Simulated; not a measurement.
# PdN2Be2, a composed functional: a self-consistent calculation at fixed positions

Program: an electronic-structure code (development build), plane waves with its own PAW datasets. The cell is a known structure type with other elements put in, at an estimated volume. It was generated, and needn't be a real material.

## Input

Lengths are in Å, energies in eV and positions fractional. Keys for the starting density, mixing and convergence are left out.

```yaml
crystal:
  lattice:
    - [1.485166, 2.572378, 0.0]
    - [-1.485166, 2.572378, 0.0]
    - [0.0, 0.0, 5.11388]
  atoms:
    - { symbol: Pd, position: [0.0, 0.0, 0.0], spin: 1.0 }
    - { symbol: "N", position: [0.33333, 0.33334, 0.2759] }
    - { symbol: "N", position: [0.66667, 0.66666, 0.7241] }
    - { symbol: Be, position: [0.33333, 0.33334, 0.622] }
    - { symbol: Be, position: [0.66667, 0.66666, 0.378] }
kpoints:
  mp_grid: { grid: [7, 7, 4], shift: [0, 0, 0] }
magnetization:
  spin_polarized: true
scf:
  occupations: { method: fermi_dirac }
hamiltonian:
  pseudopotentials: { kind: paw }
  xc:
    exchange: pbe
    correlation: pbe
    exx: { coeff: 0.209, omega: 0.282 }
basis:
  ecutwfc: 420
```

## Result

- Free energy: -7928.5084 eV per cell, -1585.7017 eV per atom (its zero depends on the PAW datasets)
- Energy extrapolated to zero smearing: -7928.5042 eV per cell
- Valence electrons: 32
- k-points at the start of the run: 28
- Spin: collinear
- Total spin moment of the cell: about 2.0 μB

Electrons near each atom are the smooth valence density's integral over a sphere (radii in Å: Pd 1.40, N 1.02, Be 1.31). The spheres may overlap, only waves up to 11 Å⁻¹ are summed, and the values aren't ionic charges. The spin moments are the program's own, from other spheres that don't overlap.

| Atom | Electrons | Spin moment, μB |
|---|---|---|
| Pd 1 | 17.56 | 1.17 |
| N 2 | 5.11 | 0.27 |
| N 3 | 5.11 | 0.27 |
| Be 4 | 3.51 | 0.03 |
| Be 5 | 3.51 | 0.03 |

Long-wave Fourier components of the smooth valence density, as its integral over the cell times exp(-iG·r), in electrons:

| h k l | d, Å | Re | Im |
|---|---|---|---|
| 0 0 1 | 5.114 | 11.9 | 0.00 |
| 0 1 0 | 2.572 | 6.74 | 0.00 |
| 1 0 0 | 2.572 | 6.74 | 0.00 |
| 1 1 0 | 2.572 | 6.74 | 0.00 |
| 0 0 2 | 2.557 | 4.50 | 0.00 |
| 1 1 1 | 2.298 | 13.8 | 0.00 |
| 1 1 -1 | 2.298 | 5.39 | 0.00 |
| 0 1 1 | 2.298 | 5.39 | 0.00 |
| 0 1 -1 | 2.298 | 13.8 | 0.00 |
| 1 0 1 | 2.298 | 5.39 | 0.00 |
| 1 0 -1 | 2.298 | 13.8 | 0.00 |
| 0 1 2 | 1.813 | 8.93 | 0.00 |
| 0 1 -2 | 1.813 | 6.93 | 0.00 |
| 1 0 2 | 1.813 | 8.93 | 0.00 |

This state isn't known to be the ground state.
